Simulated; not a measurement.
# Hf2Ge4, PBE: a self-consistent calculation at fixed positions

Program: an electronic-structure code (development build), plane waves with its own PAW datasets. The cell is disordered. It was generated, and needn't be a real material.

## Input

Lengths are in Å, energies in eV and positions fractional. Keys for the starting density, mixing and convergence are left out.

```yaml
crystal:
  lattice:
    - [4.6298, -0.331297, -0.620466]
    - [-0.512153, 4.806092, 0.654516]
    - [0.773948, -0.482048, 5.26856]
  atoms:
    - { symbol: Hf, position: [0.283188, 0.061133, 0.532749] }
    - { symbol: Hf, position: [0.073155, 0.465653, 0.90849] }
    - { symbol: Ge, position: [0.521895, 0.192393, 0.053437] }
    - { symbol: Ge, position: [0.929929, 0.545787, 0.413671] }
    - { symbol: Ge, position: [0.637513, 0.785918, 0.836058] }
    - { symbol: Ge, position: [0.450804, 0.61257, 0.293876] }
kpoints:
  mp_grid: { grid: [4, 4, 4], shift: [0.5, 0.0, 0.0] }
magnetization:
  spin_polarized: false
scf:
  occupations: { method: fermi_dirac }
  lower_state_search: "off"
hamiltonian:
  pseudopotentials: { kind: paw }
  xc: pbe
basis:
  ecutwfc: 420
```

## Result

- Free energy: -48621.7335 eV per cell, -8103.6222 eV per atom (its zero depends on the PAW datasets)
- Energy extrapolated to zero smearing: -48621.6683 eV per cell
- Valence electrons: 108
- k-points at the start of the run: 32
- Spin: not polarised

Electrons near each atom are the smooth valence density's integral over a sphere (radii in Å: Hf 1.40, Ge 1.40). The spheres may overlap, only waves up to 11 Å⁻¹ are summed, and the values aren't ionic charges.

| Atom | Electrons |
|---|---|
| Hf 1 | 23.86 |
| Hf 2 | 23.99 |
| Ge 3 | 13.19 |
| Ge 4 | 13.19 |
| Ge 5 | 13.08 |
| Ge 6 | 13.31 |

Long-wave Fourier components of the smooth valence density, as its integral over the cell times exp(-iG·r), in electrons:

| h k l | d, Å | Re | Im |
|---|---|---|---|
| 0 0 1 | 5.343 | 0.93 | 5.22 |
| 0 1 0 | 4.785 | -14.6 | -1.28 |
| 1 0 0 | 4.595 | -4.94 | -18.6 |
| 1 -1 0 | 3.687 | -13.0 | -5.83 |
| 0 1 1 | 3.623 | -17.9 | 2.21 |
| 1 0 1 | 3.527 | 0.75 | 24.5 |
| 0 1 -1 | 3.508 | -17.1 | -12.0 |
| 1 0 -1 | 3.442 | -1.86 | 2.84 |
| 1 -1 -1 | 3.042 | -3.59 | 26.6 |
| 1 1 0 | 3.036 | -38.3 | -10.5 |
| 1 -1 1 | 3.027 | -18.2 | 23.7 |
| 1 1 1 | 2.683 | -1.81 | 4.69 |
| 0 0 2 | 2.672 | 20.4 | 23.2 |
| 1 1 -1 | 2.599 | -7.80 | 43.5 |

This state isn't known to be the ground state.
